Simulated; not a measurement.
# PdRb2Cl6, a composed functional: a self-consistent calculation at fixed positions

Program: an electronic-structure code (development build), plane waves with its own PAW datasets. The cell is strained, with displaced atoms. It was generated, and needn't be a real material.

## Input

Lengths are in Å, energies in eV and positions fractional. Keys for the starting density, mixing and convergence are left out.

```yaml
crystal:
  lattice:
    - [0.048918, 4.922202, 5.043298]
    - [5.028487, -0.006952, 5.099167]
    - [4.776813, 4.726397, 0.244723]
  atoms:
    - { symbol: Pd, position: [0.979149, 0.980826, 0.990269] }
    - { symbol: Rb, position: [0.258435, 0.237223, 0.238774] }
    - { symbol: Rb, position: [0.778156, 0.741253, 0.715547] }
    - { symbol: Cl, position: [0.737674, 0.235218, 0.242293] }
    - { symbol: Cl, position: [0.246658, 0.740098, 0.253683] }
    - { symbol: Cl, position: [0.233273, 0.786665, 0.746661] }
    - { symbol: Cl, position: [0.717247, 0.213975, 0.798168] }
    - { symbol: Cl, position: [0.227805, 0.245161, 0.751236] }
    - { symbol: Cl, position: [0.785561, 0.74121, 0.216979] }
kpoints:
  mp_grid: { grid: [3, 3, 4], shift: [0.0, 0.5, 0.5] }
magnetization:
  spin_polarized: false
scf:
  occupations: { method: fermi_dirac }
  lower_state_search: "off"
hamiltonian:
  pseudopotentials: { kind: paw }
  xc: { exchange: r2scan, correlation: pbe }
basis:
  ecutwfc: 500
```

## Result

- Free energy: -20054.0110 eV per cell, -2228.2234 eV per atom (its zero depends on the PAW datasets)
- Energy extrapolated to zero smearing: -20054.0100 eV per cell
- Valence electrons: 78
- k-points at the start of the run: 18
- Spin: not polarised

Electrons near each atom are the smooth valence density's integral over a sphere (radii in Å: Pd 1.40, Rb 1.40, Cl 1.28). The spheres may overlap, only waves up to 11 Å⁻¹ are summed, and the values aren't ionic charges.

| Atom | Electrons |
|---|---|
| Pd 1 | 17.58 |
| Rb 2 | 7.48 |
| Rb 3 | 7.47 |
| Cl 4 | 6.20 |
| Cl 5 | 6.17 |
| Cl 6 | 6.36 |
| Cl 7 | 6.29 |
| Cl 8 | 6.19 |
| Cl 9 | 6.35 |

Long-wave Fourier components of the smooth valence density, as the integral over the cell of the density times exp(-iG·r), in electrons:

| h k l | d, Å | Re | Im |
|---|---|---|---|
| 0 1 0 | 5.756 | 18.4 | 1.81 |
| 1 1 1 | 5.742 | 17.0 | 4.71 |
| 1 0 0 | 5.673 | 17.5 | 1.65 |
| 0 0 1 | 5.374 | 17.2 | 0.61 |
| 1 1 0 | 4.939 | 11.9 | 7.31 |
| 0 1 1 | 4.868 | 12.8 | 1.70 |
| 1 0 1 | 4.822 | 12.3 | 4.99 |
| 1 2 1 | 3.580 | 13.1 | 7.94 |
| 2 1 1 | 3.522 | 13.1 | 4.32 |
| 1 -1 0 | 3.503 | 13.9 | -3.43 |
| 0 1 -1 | 3.382 | 14.1 | -2.74 |
| 1 0 -1 | 3.364 | 13.1 | 1.21 |
| 1 1 2 | 3.353 | 12.5 | 8.20 |
| 2 2 1 | 3.042 | 9.54 | 5.75 |

This state isn't known to be the ground state.
